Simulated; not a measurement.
# Se2P, PBE: a self-consistent calculation at fixed positions

Program: an electronic-structure code (development build), plane waves with its own PAW datasets. The system is an isolated atom, molecule or cluster in a periodic box.

## Input

Lengths are in Å, energies in eV and positions fractional. Keys for the starting density, mixing and convergence are left out.

```yaml
crystal:
  lattice:
    - [11.439212, 0.0, 0.0]
    - [0.0, 9.709047, 0.0]
    - [0.0, 0.0, 10.276447]
  atoms:
    - { symbol: Se, position: [0.627276092, 0.4391438, 0.585102914] }
    - { symbol: P, position: [0.479749354, 0.5608562, 0.576330271] }
    - { symbol: Se, position: [0.372723908, 0.530207566, 0.414897086] }
kpoints:
  mp_grid: { grid: [1, 1, 1], shift: [0.0, 0.0, 0.0] }
magnetization:
  spin_polarized: true
scf:
  occupations: { method: fermi_dirac }
hamiltonian:
  pseudopotentials: { kind: paw }
  xc: pbe
basis:
  ecutwfc: 420
```

## Result

- Free energy: -11692.3317 eV per cell, -3897.4439 eV per atom (its zero depends on the PAW datasets)
- Energy extrapolated to zero smearing: -11692.2801 eV per cell
- Valence electrons: 37
- k-points at the start of the run: 1
- Spin: collinear
- Total spin moment of the cell: about -1.0 μB

Electrons near each atom are the smooth valence density's integral over a sphere (radii in Å: Se 1.40, P 1.39). The spheres may overlap, only waves up to 11 Å⁻¹ are summed, and the values aren't ionic charges. The spin moments are the program's own, from other spheres that don't overlap.

| Atom | Electrons | Spin moment, μB |
|---|---|---|
| Se 1 | 15.03 | -0.13 |
| P 2 | 4.81 | -0.08 |
| Se 3 | 15.00 | -0.15 |

Long-wave Fourier components of the smooth valence density, as its integral over the cell times exp(-iG·r), in electrons:

| h k l | d, Å | Re | Im |
|---|---|---|---|
| 1 0 0 | 11.439 | -26.2 | -0.58 |
| 0 0 1 | 10.276 | -30.5 | 2.08 |
| 0 1 0 | 9.709 | -33.4 | -1.14 |
| 1 0 1 | 7.645 | 10.9 | -1.38 |
| 1 0 -1 | 7.645 | 32.2 | 2.42 |
| 1 1 0 | 7.402 | 29.7 | 1.43 |
| 1 -1 0 | 7.402 | 17.4 | 0.62 |
| 0 1 1 | 7.057 | 31.1 | -0.39 |
| 0 1 -1 | 7.057 | 24.0 | 2.33 |
| 1 1 1 | 6.006 | -17.0 | 1.08 |
| 1 1 -1 | 6.006 | -32.1 | -3.60 |
| 1 -1 1 | 6.006 | -2.37 | -0.22 |
| 1 -1 -1 | 6.006 | -26.3 | -0.83 |
| 2 0 0 | 5.720 | 2.77 | 0.88 |

This state isn't known to be the ground state.
